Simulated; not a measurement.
# Cd2Zn2O4, LDA: a self-consistent calculation at fixed positions

Program: an electronic-structure code (development build), plane waves with its own PAW datasets. The cell is a known structure type with other elements put in, at an estimated volume. It was generated, and needn't be a real material.

## Input

Lengths are in Å, energies in eV and positions fractional. Keys for the starting density, mixing and convergence are left out.

```yaml
crystal:
  lattice:
    - [1.61229, 2.792567, 0.0]
    - [-1.61229, 2.792567, 0.0]
    - [0.0, 0.0, 12.354037]
  atoms:
    - { symbol: Cd, position: [0.3333, 0.3334, 0.25] }
    - { symbol: Cd, position: [0.6666, 0.6667, 0.75] }
    - { symbol: Zn, position: [0.0, 0.0, 0.0] }
    - { symbol: Zn, position: [0.0, 0.0, 0.5] }
    - { symbol: O, position: [0.3333, 0.3334, 0.0818] }
    - { symbol: O, position: [0.6666, 0.6667, 0.5818] }
    - { symbol: O, position: [0.3333, 0.3334, 0.4182] }
    - { symbol: O, position: [0.6667, 0.6667, 0.9182] }
kpoints:
  mp_grid: { grid: [6, 6, 2], shift: [0.0, 0.0, 0.5] }
magnetization:
  spin_polarized: false
scf:
  occupations: { method: fermi_dirac }
  lower_state_search: "off"
hamiltonian:
  pseudopotentials: { kind: paw }
  xc: lda
basis:
  ecutwfc: 420
```

## Result

- Free energy: -24946.1543 eV per cell, -3118.2693 eV per atom (its zero depends on the PAW datasets)
- Energy extrapolated to zero smearing: -24946.1395 eV per cell
- Valence electrons: 88
- k-points at the start of the run: 36
- Spin: not polarised

Electrons near each atom are the smooth valence density's integral over a sphere (radii in Å: Cd 1.40, Zn 1.40, O 0.95). The spheres may overlap, only waves up to 11 Å⁻¹ are summed, and the values aren't ionic charges.

| Atom | Electrons |
|---|---|
| Cd 1 | 18.83 |
| Cd 2 | 18.83 |
| Zn 3 | 11.52 |
| Zn 4 | 11.52 |
| O 5 | 5.56 |
| O 6 | 5.57 |
| O 7 | 5.57 |
| O 8 | 5.56 |

Long-wave Fourier components of the smooth valence density, as its integral over the cell times exp(-iG·r), in electrons:

| h k l | d, Å | Re | Im |
|---|---|---|---|
| 0 0 2 | 6.177 | -2.31 | 0.00 |
| 0 0 4 | 3.088 | 35.6 | 0.00 |
| 0 1 0 | 2.793 | -5.05 | 0.01 |
| 1 0 0 | 2.793 | -5.04 | -0.01 |
| 1 1 0 | 2.793 | -5.04 | 0.00 |
| 0 1 1 | 2.724 | -28.7 | 0.01 |
| 0 1 -1 | 2.724 | 28.7 | -0.01 |
| 1 0 1 | 2.724 | -28.7 | -0.01 |
| 1 0 -1 | 2.724 | 28.7 | 0.01 |
| 1 1 1 | 2.724 | 28.7 | 0.00 |
| 1 1 -1 | 2.724 | -28.7 | 0.00 |
| 0 1 2 | 2.545 | 23.2 | 0.00 |
| 0 1 -2 | 2.545 | 23.2 | 0.00 |
| 1 0 2 | 2.545 | 23.2 | 0.00 |

This state isn't known to be the ground state.
